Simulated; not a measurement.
# Cs2Ag6Se4, PBE: a self-consistent calculation at fixed positions

Program: an electronic-structure code (development build), plane waves with its own PAW datasets. The cell is strained, with displaced atoms. It was generated, and needn't be a real material.

## Input

Lengths are in Å, energies in eV and positions fractional. Keys for the starting density, mixing and convergence are left out.

```yaml
crystal:
  lattice:
    - [-0.00439, 4.454483, -0.03184]
    - [8.276029, -2.235516, 0.0041]
    - [3.468662, 0.056752, -8.346537]
  atoms:
    - { symbol: Cs, position: [0.149269, 0.286632, 0.965103] }
    - { symbol: Cs, position: [0.85694, 0.710317, 0.04972] }
    - { symbol: Ag, position: [0.644097, 0.173544, 0.352487] }
    - { symbol: Ag, position: [0.419869, 0.82623, 0.643662] }
    - { symbol: Se, position: [0.521653, 0.031401, 0.77669] }
    - { symbol: Se, position: [0.458767, 0.951739, 0.228449] }
    - { symbol: Ag, position: [0.045806, 0.116193, 0.587794] }
    - { symbol: Ag, position: [0.939021, 0.873411, 0.407492] }
    - { symbol: Se, position: [0.221004, 0.401385, 0.311278] }
    - { symbol: Se, position: [0.822941, 0.631949, 0.67443] }
    - { symbol: Ag, position: [0.69613, 0.393079, 0.553821] }
    - { symbol: Ag, position: [0.308048, 0.625691, 0.450247] }
kpoints:
  mp_grid: { grid: [4, 3, 2], shift: [0.5, 0.5, 0.5] }
magnetization:
  spin_polarized: false
scf:
  occupations: { method: fermi_dirac }
  lower_state_search: "off"
hamiltonian:
  pseudopotentials: { kind: paw }
  xc: pbe
basis:
  ecutwfc: 420
```

## Result

- Free energy: -78765.9003 eV per cell, -6563.8250 eV per atom (its zero depends on the PAW datasets)
- Energy extrapolated to zero smearing: -78765.8994 eV per cell
- Valence electrons: 196
- k-points at the start of the run: 12
- Spin: not polarised

Electrons near each atom are the smooth valence density's integral over a sphere (radii in Å: Cs 1.40, Ag 1.40, Se 1.40). The spheres may overlap, only waves up to 11 Å⁻¹ are summed, and the values aren't ionic charges.

| Atom | Electrons |
|---|---|
| Cs 1 | 6.70 |
| Cs 2 | 6.71 |
| Ag 3 | 18.06 |
| Ag 4 | 18.15 |
| Se 5 | 15.05 |
| Se 6 | 15.07 |
| Ag 7 | 18.03 |
| Ag 8 | 18.15 |
| Se 9 | 14.99 |
| Se 10 | 15.10 |
| Ag 11 | 18.00 |
| Ag 12 | 18.09 |

Long-wave Fourier components of the smooth valence density, as the integral over the cell of the density times exp(-iG·r), in electrons:

| h k l | d, Å | Re | Im |
|---|---|---|---|
| 0 0 1 | 8.341 | -79.4 | -1.61 |
| 0 1 0 | 7.636 | 18.9 | 6.24 |
| 0 1 1 | 7.174 | -7.31 | -2.17 |
| 0 1 -1 | 4.788 | 14.4 | -5.61 |
| 0 1 2 | 4.452 | -11.1 | 1.50 |
| 1 -1 0 | 4.284 | -20.8 | 4.86 |
| 1 0 0 | 4.268 | -15.9 | 3.35 |
| 0 0 2 | 4.170 | -4.09 | -1.93 |
| 0 2 1 | 4.124 | 21.1 | 0.81 |
| 1 0 1 | 4.001 | -15.5 | -5.18 |
| 1 -1 -1 | 3.966 | -12.5 | -3.38 |
| 0 2 0 | 3.818 | 4.73 | 1.20 |
| 1 -1 1 | 3.673 | 15.0 | -1.72 |
| 1 0 -1 | 3.625 | 10.5 | -3.70 |

This state isn't known to be the ground state.
